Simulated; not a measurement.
# PtCdC6N6, a composed functional: a self-consistent calculation at fixed positions

Program: an electronic-structure code (development build), plane waves with its own PAW datasets. The cell is strained, with displaced atoms. It was generated, and needn't be a real material.

## Input

Lengths are in Å, energies in eV and positions fractional. Keys for the starting density, mixing and convergence are left out.

```yaml
crystal:
  lattice:
    - [-0.12982465, 5.05688777, 5.08711634]
    - [5.17999727, -0.09548442, 5.05277611]
    - [5.22698544, 5.06953571, -0.14247259]
  atoms:
    - { symbol: Pt, position: [0.99942608, 2.835e-05, 0.00086754] }
    - { symbol: Cd, position: [0.49822542, 0.49829825, 0.5059381] }
    - { symbol: C, position: [0.81607864, 0.19166144, 0.81075669] }
    - { symbol: C, position: [0.8139718, 0.18538892, 0.18867516] }
    - { symbol: C, position: [0.19286743, 0.81507937, 0.18403826] }
    - { symbol: C, position: [0.18859242, 0.8091155, 0.81453792] }
    - { symbol: C, position: [0.81514588, 0.81381192, 0.1844047] }
    - { symbol: C, position: [0.18684721, 0.18595843, 0.81928292] }
    - { symbol: "N", position: [0.71699026, 0.28655133, 0.70940341] }
    - { symbol: "N", position: [0.71544818, 0.28787003, 0.2803494] }
    - { symbol: "N", position: [0.29055425, 0.71095663, 0.28266794] }
    - { symbol: "N", position: [0.27979374, 0.71447455, 0.7123443] }
    - { symbol: "N", position: [0.71865392, 0.71168567, 0.28620015] }
    - { symbol: "N", position: [0.28848887, 0.28603706, 0.7166326] }
kpoints:
  mp_grid: { grid: [3, 3, 3], shift: [0.0, 0.5, 0.0] }
magnetization:
  spin_polarized: false
scf:
  occupations: { method: fermi_dirac, width: 0.0281 }
  lower_state_search: "off"
hamiltonian:
  pseudopotentials: { kind: paw }
  xc: { exchange: { slater: 0.49, rpw86: 0.51 }, correlation: lyp }
basis:
  ecutwfc: 420
```

## Result

- Free energy: -24285.9854 eV per cell, -1734.7132 eV per atom (its zero depends on the PAW datasets)
- Energy extrapolated to zero smearing: -24285.9854 eV per cell
- Valence electrons: 92
- k-points at the start of the run: 14
- Spin: not polarised

Electrons near each atom are the smooth valence density's integral over a sphere (radii in Å: Pt 1.40, Cd 1.40, C 1.06, N 1.02). The spheres may overlap, only waves up to 11 Å⁻¹ are summed, and the values aren't ionic charges.

| Atom | Electrons |
|---|---|
| Pt 1 | 18.33 |
| Cd 2 | 18.98 |
| C 3 | 5.38 |
| C 4 | 5.31 |
| C 5 | 5.45 |
| C 6 | 5.23 |
| C 7 | 5.40 |
| C 8 | 5.31 |
| N 9 | 5.71 |
| N 10 | 5.68 |
| N 11 | 5.76 |
| N 12 | 5.65 |
| N 13 | 5.70 |
| N 14 | 5.67 |

Long-wave Fourier components of the smooth valence density, as its integral over the cell times exp(-iG·r), in electrons:

| h k l | d, Å | Re | Im |
|---|---|---|---|
| 0 0 1 | 6.049 | -0.17 | 0.45 |
| 1 0 0 | 6.027 | -0.31 | -0.17 |
| 0 1 0 | 5.979 | -0.80 | -0.21 |
| 1 1 1 | 5.831 | -0.89 | 0.07 |
| 0 1 1 | 5.266 | 50.3 | -0.51 |
| 1 1 0 | 5.138 | 50.0 | 0.24 |
| 1 0 1 | 5.110 | 49.9 | -0.59 |
| 1 0 -1 | 3.742 | 19.4 | 0.35 |
| 1 -1 0 | 3.698 | 19.2 | -0.03 |
| 0 1 -1 | 3.663 | 19.3 | 0.79 |
| 1 1 2 | 3.637 | 19.1 | -1.80 |
| 1 2 1 | 3.616 | 19.1 | -0.29 |
| 2 1 1 | 3.585 | 18.9 | 1.00 |
| 1 -1 -1 | 3.198 | -2.15 | -0.27 |

This state isn't known to be the ground state.
